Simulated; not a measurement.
# Sn2Ag2La2, PBE: a self-consistent calculation at fixed positions

Program: an electronic-structure code (development build), plane waves with its own PAW datasets. The cell is a known structure type with other elements put in, at an estimated volume. It was generated, and needn't be a real material.

## Input

Lengths are in Å, energies in eV and positions fractional. Keys for the starting density, mixing and convergence are left out.

```yaml
crystal:
  lattice:
    - [2.392782, 4.144419, 0.0]
    - [-2.392782, 4.144419, 0.0]
    - [0.0, 0.0, 8.289888]
  atoms:
    - { symbol: Sn, position: [0.3333, 0.3334, 0.4582] }
    - { symbol: Sn, position: [0.6666, 0.6667, 0.9582] }
    - { symbol: Ag, position: [0.3333, 0.3334, 0.0014] }
    - { symbol: Ag, position: [0.6666, 0.6667, 0.5014] }
    - { symbol: La, position: [0.0, 0.0, 0.25] }
    - { symbol: La, position: [0.0, 0.0, 0.75] }
kpoints:
  mp_grid: { grid: [4, 4, 2], shift: [0.0, 0.0, 0.0] }
magnetization:
  spin_polarized: false
scf:
  occupations: { method: fermi_dirac, width: 0.0162 }
  lower_state_search: "off"
hamiltonian:
  pseudopotentials: { kind: paw }
  xc: pbe
basis:
  ecutwfc: 420
```

## Result

- Free energy: -39733.4906 eV per cell, -6622.2484 eV per atom (its zero depends on the PAW datasets)
- Energy extrapolated to zero smearing: -39733.4896 eV per cell
- Valence electrons: 88
- k-points at the start of the run: 14
- Spin: not polarised

Electrons near each atom are the smooth valence density's integral over a sphere (radii in Å: Sn 1.40, Ag 1.40, La 1.40). The spheres may overlap, only waves up to 11 Å⁻¹ are summed, and the values aren't ionic charges.

| Atom | Electrons |
|---|---|
| Sn 1 | 12.38 |
| Sn 2 | 12.38 |
| Ag 3 | 18.12 |
| Ag 4 | 18.12 |
| La 5 | 8.15 |
| La 6 | 8.15 |

Long-wave Fourier components of the smooth valence density, as its integral over the cell times exp(-iG·r), in electrons:

| h k l | d, Å | Re | Im |
|---|---|---|---|
| 0 0 2 | 4.145 | 35.8 | 9.88 |
| 0 1 0 | 4.144 | -13.3 | 0.01 |
| 1 0 0 | 4.144 | -13.3 | -0.01 |
| 1 1 0 | 4.144 | -13.2 | 0.00 |
| 0 1 1 | 3.707 | -4.61 | -8.82 |
| 0 1 -1 | 3.707 | 4.60 | -8.82 |
| 1 0 1 | 3.707 | -4.60 | -8.82 |
| 1 0 -1 | 3.707 | 4.61 | -8.82 |
| 1 1 1 | 3.707 | 4.61 | 8.82 |
| 1 1 -1 | 3.707 | -4.61 | 8.82 |
| 0 1 2 | 2.931 | -26.8 | -3.79 |
| 0 1 -2 | 2.931 | -26.8 | 3.80 |
| 1 0 2 | 2.931 | -26.8 | -3.80 |
| 1 0 -2 | 2.931 | -26.8 | 3.79 |

This state isn't known to be the ground state.
